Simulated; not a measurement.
# LuB2Ru3, HSE06: a self-consistent calculation at fixed positions

Program: an electronic-structure code (development build), plane waves with its own PAW datasets. The cell is a known structure type with other elements put in, at an estimated volume. It was generated, and needn't be a real material.

## Input

Lengths are in Å, energies in eV and positions fractional. Keys for the starting density, mixing and convergence are left out.

```yaml
crystal:
  lattice:
    - [5.375039, 0.0, 0.0]
    - [-2.687519, 4.654925, 0.0]
    - [0.0, 0.0, 2.969461]
  atoms:
    - { symbol: Lu, position: [0.0, 0.0, 0.0] }
    - { symbol: B, position: [0.3333, 0.6667, 0.0] }
    - { symbol: B, position: [0.6666, 0.3333, 0.0] }
    - { symbol: Ru, position: [0.5, 0.0, 0.5] }
    - { symbol: Ru, position: [0.5, 0.5, 0.5] }
    - { symbol: Ru, position: [0.0, 0.5, 0.5] }
kpoints:
  mp_grid: { grid: [2, 2, 4], shift: [0, 0, 0] }
magnetization:
  spin_polarized: false
scf:
  occupations: { method: fermi_dirac, width: 0.0442 }
hamiltonian:
  pseudopotentials: { kind: paw }
  xc: hse06
basis:
  ecutwfc: 420
```

## Result

The hybrid ran on the mesh above. Its free energy and density were then corrected to a 4×4×6 mesh, by adding the change that a PBE run showed between the two meshes.

- Free energy: -32688.6209 eV per cell, -5448.1035 eV per atom (its zero depends on the PAW datasets)
- Valence electrons: 79
- k-points at the start of the run: 9
- Spin: not polarised

Electrons near each atom are the smooth valence density's integral over a sphere (radii in Å: Lu 1.40, B 1.15, Ru 1.40). The spheres may overlap, only waves up to 11 Å⁻¹ are summed, and the values aren't ionic charges.

| Atom | Electrons |
|---|---|
| Lu 1 | 22.93 |
| B 2 | 3.31 |
| B 3 | 3.31 |
| Ru 4 | 15.74 |
| Ru 5 | 15.74 |
| Ru 6 | 15.74 |

Long-wave Fourier components of the smooth valence density, as its integral over the cell times exp(-iG·r), in electrons:

| h k l | d, Å | Re | Im |
|---|---|---|---|
| 0 1 0 | 4.655 | 5.85 | 0.00 |
| 1 0 0 | 4.655 | 5.85 | 0.00 |
| 1 -1 0 | 4.655 | 5.85 | 0.00 |
| 0 0 1 | 2.970 | -8.89 | 0.00 |
| 1 -2 0 | 2.688 | 9.44 | 0.00 |
| 1 1 0 | 2.688 | 9.44 | 0.00 |
| 2 -1 0 | 2.688 | 9.44 | 0.00 |
| 0 1 1 | 2.503 | 22.2 | 0.00 |
| 0 1 -1 | 2.503 | 22.2 | 0.00 |
| 1 0 1 | 2.503 | 22.2 | 0.00 |
| 1 0 -1 | 2.503 | 22.2 | 0.00 |
| 1 -1 1 | 2.503 | 22.2 | 0.00 |
| 1 -1 -1 | 2.503 | 22.2 | 0.00 |
| 0 2 0 | 2.328 | 35.2 | 0.00 |

This state isn't known to be the ground state.
